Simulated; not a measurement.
# Cd2In4Te8, PBE: a self-consistent calculation at fixed positions

Program: an electronic-structure code (development build), plane waves with its own PAW datasets. The cell is a slab in vacuum. It was generated, and needn't be a real material.

## Input

Lengths are in Å, energies in eV and positions fractional. Keys for the starting density, mixing and convergence are left out.

```yaml
crystal:
  lattice:
    - [7.338314, 0.0, 0.0]
    - [2.579519, -5.933072, 0.0]
    - [0.0, 0.0, 26.92888333]
  atoms:
    - { symbol: Cd, position: [0.317337, 0.802714, 0.44721834] }
    - { symbol: Cd, position: [0.712554, 0.581571, 0.66371811] }
    - { symbol: In, position: [0.100064, 0.44715, 0.34008149] }
    - { symbol: In, position: [0.521808, 0.19529, 0.55082257] }
    - { symbol: In, position: [0.703989, 0.131596, 0.39689356] }
    - { symbol: In, position: [0.118994, 0.896741, 0.60237709] }
    - { symbol: Te, position: [0.778647, 0.378694, 0.31564621] }
    - { symbol: Te, position: [0.211541, 0.112379, 0.52693616] }
    - { symbol: Te, position: [0.401359, 0.039396, 0.36500524] }
    - { symbol: Te, position: [0.817351, 0.778334, 0.57370296] }
    - { symbol: Te, position: [0.013074, 0.725079, 0.42392779] }
    - { symbol: Te, position: [0.419808, 0.486307, 0.63506038] }
    - { symbol: Te, position: [0.626954, 0.423399, 0.47250975] }
    - { symbol: Te, position: [0.022395, 0.187147, 0.68435379] }
kpoints:
  mp_grid: { grid: [3, 3, 1], shift: [0.0, 0.0, 0.0] }
magnetization:
  spin_polarized: false
scf:
  occupations: { method: methfessel_paxton, width: 0.0492 }
  lower_state_search: "off"
hamiltonian:
  pseudopotentials: { kind: paw }
  xc: pbe
efield:
  axis: 3
  dipole_correction: true
basis:
  ecutwfc: 420
```

## Result

- Free energy: -94741.5455 eV per cell, -6767.2533 eV per atom (its zero depends on the PAW datasets)
- Energy extrapolated to zero smearing: -94741.5461 eV per cell
- Valence electrons: 220
- k-points at the start of the run: 5
- Spin: not polarised

Electrons near each atom are the smooth valence density's integral over a sphere (radii in Å: Cd 1.40, In 1.40, Te 1.40). The spheres may overlap, only waves up to 11 Å⁻¹ are summed, and the values aren't ionic charges.

| Atom | Electrons |
|---|---|
| Cd 1 | 18.87 |
| Cd 2 | 18.74 |
| In 3 | 11.44 |
| In 4 | 11.50 |
| In 5 | 11.53 |
| In 6 | 11.51 |
| Te 7 | 14.11 |
| Te 8 | 14.23 |
| Te 9 | 14.17 |
| Te 10 | 14.13 |
| Te 11 | 14.19 |
| Te 12 | 14.17 |
| Te 13 | 14.19 |
| Te 14 | 14.10 |

Long-wave Fourier components of the smooth valence density, as its integral over the cell times exp(-iG·r), in electrons:

| h k l | d, Å | Re | Im |
|---|---|---|---|
| 0 0 1 | 26.929 | -162 | 3.44 |
| 0 0 2 | 13.464 | 40.4 | -0.98 |
| 0 0 3 | 8.976 | 44.3 | -6.71 |
| 0 0 4 | 6.732 | -45.4 | 12.9 |
| 1 0 0 | 6.730 | -2.50 | 4.20 |
| 1 0 1 | 6.529 | 4.71 | 7.22 |
| 1 0 -1 | 6.529 | 12.6 | 1.46 |
| 1 0 2 | 6.020 | -9.82 | -20.8 |
| 1 0 -2 | 6.020 | -25.4 | -16.5 |
| 0 1 0 | 5.933 | -6.50 | -4.98 |
| 0 1 1 | 5.794 | -13.2 | -9.50 |
| 0 1 -1 | 5.794 | 3.72 | 0.22 |
| 1 1 0 | 5.724 | 16.0 | -24.2 |
| 1 1 1 | 5.599 | -1.91 | 16.5 |

This state isn't known to be the ground state.
